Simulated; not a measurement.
# Pb4Rh2, HSE06: a self-consistent calculation at fixed positions

Program: an electronic-structure code (development build), plane waves with its own PAW datasets. The cell is a crystal's, with a point defect. It was generated, and needn't be a real material.

## Input

Lengths are in Å, energies in eV and positions fractional. Keys for the starting density, mixing and convergence are left out.

```yaml
crystal:
  lattice:
    - [-3.464893, 3.436883, 2.800515]
    - [3.565428, -3.564281, 3.061401]
    - [3.223522, 3.32291, -2.946331]
  atoms:
    - { symbol: Pb, position: [0.204036, 0.219185, 0.951773] }
    - { symbol: Rh, position: [0.742058, 0.742578, 0.987943] }
    - { symbol: Pb, position: [0.669449, 0.183615, 0.838944] }
    - { symbol: Pb, position: [0.160627, 0.330581, 0.470596] }
    - { symbol: Pb, position: [0.327307, 0.805672, 0.181378] }
    - { symbol: Rh, position: [0.7762, 0.641646, 0.482213] }
kpoints:
  mp_grid: { grid: [3, 2, 2], shift: [0, 0, 0] }
magnetization:
  spin_polarized: false
scf:
  occupations: { method: gaussian, width: 0.0411 }
hamiltonian:
  pseudopotentials: { kind: paw }
  xc: hse06
basis:
  ecutwfc: 420
```

## Result

The hybrid ran on the mesh above. Its free energy and density were then corrected to a 4×4×4 mesh, by adding the change that a PBE run showed between the two meshes.

- Free energy: -60447.4607 eV per cell, -10074.5768 eV per atom (its zero depends on the PAW datasets)
- Valence electrons: 90
- k-points at the start of the run: 8
- Spin: not polarised

Electrons near each atom are the smooth valence density's integral over a sphere (radii in Å: Pb 1.40, Rh 1.40). The spheres may overlap, only waves up to 11 Å⁻¹ are summed, and the values aren't ionic charges.

| Atom | Electrons |
|---|---|
| Pb 1 | 12.31 |
| Rh 2 | 16.27 |
| Pb 3 | 12.10 |
| Pb 4 | 12.10 |
| Pb 5 | 12.04 |
| Rh 6 | 16.09 |

Long-wave Fourier components of the smooth valence density, as its integral over the cell times exp(-iG·r), in electrons:

| h k l | d, Å | Re | Im |
|---|---|---|---|
| 1 -1 0 | 4.955 | 18.3 | 0.32 |
| 0 0 1 | 4.619 | 9.56 | 0.06 |
| 0 1 -1 | 4.515 | 0.24 | -1.40 |
| 0 1 0 | 4.501 | -4.63 | 5.74 |
| 1 0 -1 | 4.362 | 3.79 | 0.61 |
| 1 0 0 | 4.333 | 0.19 | 8.76 |
| 1 -1 -1 | 3.387 | -1.67 | 0.25 |
| 1 -1 1 | 3.371 | 1.88 | 4.67 |
| 1 1 -1 | 2.928 | 13.3 | 3.26 |
| 1 -2 0 | 2.807 | -20.6 | -3.47 |
| 1 -2 1 | 2.806 | 25.7 | -1.61 |
| 2 -1 -1 | 2.697 | -20.6 | -0.64 |
| 2 -1 0 | 2.686 | 24.3 | 9.03 |
| 0 1 -2 | 2.649 | -23.4 | 5.98 |

This state isn't known to be the ground state.
